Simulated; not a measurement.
# AgMgAs, PBE: a self-consistent calculation at fixed positions

Program: an electronic-structure code (development build), plane waves with its own PAW datasets. The cell matches entry 1509198 of the Crystallography Open Database, at 0.994 times its volume per atom.

## Input

Lengths are in Å, energies in eV and positions fractional. Keys for the starting density, mixing and convergence are left out.

```yaml
crystal:
  lattice:
    - [0.0, 3.114167, 3.114167]
    - [3.114167, 0.0, 3.114167]
    - [3.114167, 3.114167, 0.0]
  atoms:
    - { symbol: Ag, position: [0.25, 0.25, 0.25] }
    - { symbol: Mg, position: [0.0, 0.0, 0.0] }
    - { symbol: As, position: [0.5, 0.5, 0.5] }
kpoints:
  mp_grid: { grid: [5, 5, 5], shift: [0.0, 0.0, 0.0] }
magnetization:
  spin_polarized: false
scf:
  occupations: { method: fermi_dirac }
  lower_state_search: "off"
hamiltonian:
  pseudopotentials: { kind: paw }
  xc: pbe
basis:
  ecutwfc: 420
```

## Result

- Free energy: -14371.0947 eV per cell, -4790.3649 eV per atom (its zero depends on the PAW datasets)
- Energy extrapolated to zero smearing: -14371.0853 eV per cell
- Valence electrons: 44
- k-points at the start of the run: 10
- Spin: not polarised

Electrons near each atom are the smooth valence density's integral over a sphere (radii in Å: Ag 1.40, Mg 1.40, As 1.40). The spheres may overlap, only waves up to 11 Å⁻¹ are summed, and the values aren't ionic charges.

| Atom | Electrons |
|---|---|
| Ag 1 | 18.24 |
| Mg 2 | 8.93 |
| As 3 | 14.06 |

Long-wave Fourier components of the smooth valence density, as its integral over the cell times exp(-iG·r), in electrons:

| h k l | d, Å | Re | Im |
|---|---|---|---|
| 0 0 1 | 3.596 | -3.61 | -14.1 |
| 0 1 0 | 3.596 | -3.61 | -14.1 |
| 1 0 0 | 3.596 | -3.61 | -14.1 |
| 1 1 1 | 3.596 | -3.61 | 14.1 |
| 0 1 1 | 3.114 | 4.52 | 0.00 |
| 1 0 1 | 3.114 | 4.52 | 0.00 |
| 1 1 0 | 3.114 | 4.52 | 0.00 |
| 0 1 -1 | 2.202 | 23.3 | 0.00 |
| 1 0 -1 | 2.202 | 23.3 | 0.00 |
| 1 1 2 | 2.202 | 23.3 | 0.00 |
| 1 2 1 | 2.202 | 23.3 | 0.00 |
| 1 -1 0 | 2.202 | 23.3 | 0.00 |
| 2 1 1 | 2.202 | 23.3 | 0.00 |
| 0 1 2 | 1.878 | -1.13 | 7.55 |

This state isn't known to be the ground state.
